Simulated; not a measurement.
# Au2S4, r2SCAN: a self-consistent calculation at fixed positions

Program: an electronic-structure code (development build), plane waves with its own PAW datasets. The cell is a known structure type with other elements put in, at an estimated volume. It was generated, and needn't be a real material.

## Input

Lengths are in Å, energies in eV and positions fractional. Keys for the starting density, mixing and convergence are left out.

```yaml
crystal:
  lattice:
    - [4.956456, 0.0, 0.0]
    - [0.0, 6.111311, 0.0]
    - [0.0, 0.0, 3.70253]
  atoms:
    - { symbol: Au, position: [0.0, 0.0, 0.0] }
    - { symbol: Au, position: [0.5, 0.5, 0.5] }
    - { symbol: S, position: [0.176, 0.387, 0.0] }
    - { symbol: S, position: [0.824, 0.613, 0.0] }
    - { symbol: S, position: [0.676, 0.113, 0.5] }
    - { symbol: S, position: [0.324, 0.887, 0.5] }
kpoints:
  mp_grid: { grid: [4, 3, 5], shift: [0.5, 0.0, 0.0] }
magnetization:
  spin_polarized: false
scf:
  occupations: { method: methfessel_paxton, width: 0.0391 }
  lower_state_search: "off"
hamiltonian:
  pseudopotentials: { kind: paw }
  xc: r2scan
basis:
  ecutwfc: 500
```

## Result

- Free energy: -29948.9548 eV per cell, -4991.4925 eV per atom (its zero depends on the PAW datasets)
- Energy extrapolated to zero smearing: -29948.9548 eV per cell
- Valence electrons: 62
- k-points at the start of the run: 12
- Spin: not polarised

Electrons near each atom are the smooth valence density's integral over a sphere (radii in Å: Au 1.40, S 1.32). The spheres may overlap, only waves up to 11 Å⁻¹ are summed, and the values aren't ionic charges.

| Atom | Electrons |
|---|---|
| Au 1 | 17.94 |
| Au 2 | 17.94 |
| S 3 | 5.34 |
| S 4 | 5.34 |
| S 5 | 5.34 |
| S 6 | 5.34 |

Long-wave Fourier components of the smooth valence density, as its integral over the cell times exp(-iG·r), in electrons:

| h k l | d, Å | Re | Im |
|---|---|---|---|
| 1 1 0 | 3.849 | 23.1 | 0.00 |
| 1 -1 0 | 3.849 | 23.1 | 0.00 |
| 0 1 1 | 3.167 | 16.2 | 0.00 |
| 0 1 -1 | 3.167 | 16.2 | 0.00 |
| 0 2 0 | 3.056 | 25.4 | 0.00 |
| 1 0 1 | 2.966 | 27.7 | 0.00 |
| 1 0 -1 | 2.966 | 27.7 | 0.00 |
| 1 1 1 | 2.668 | -4.60 | 0.00 |
| 1 1 -1 | 2.668 | -4.60 | 0.00 |
| 1 -1 1 | 2.668 | 4.60 | 0.00 |
| 1 -1 -1 | 2.668 | 4.60 | 0.00 |
| 1 2 0 | 2.601 | 6.86 | 0.00 |
| 1 -2 0 | 2.601 | -6.86 | 0.00 |
| 2 0 0 | 2.478 | 15.0 | 0.00 |

This state isn't known to be the ground state.
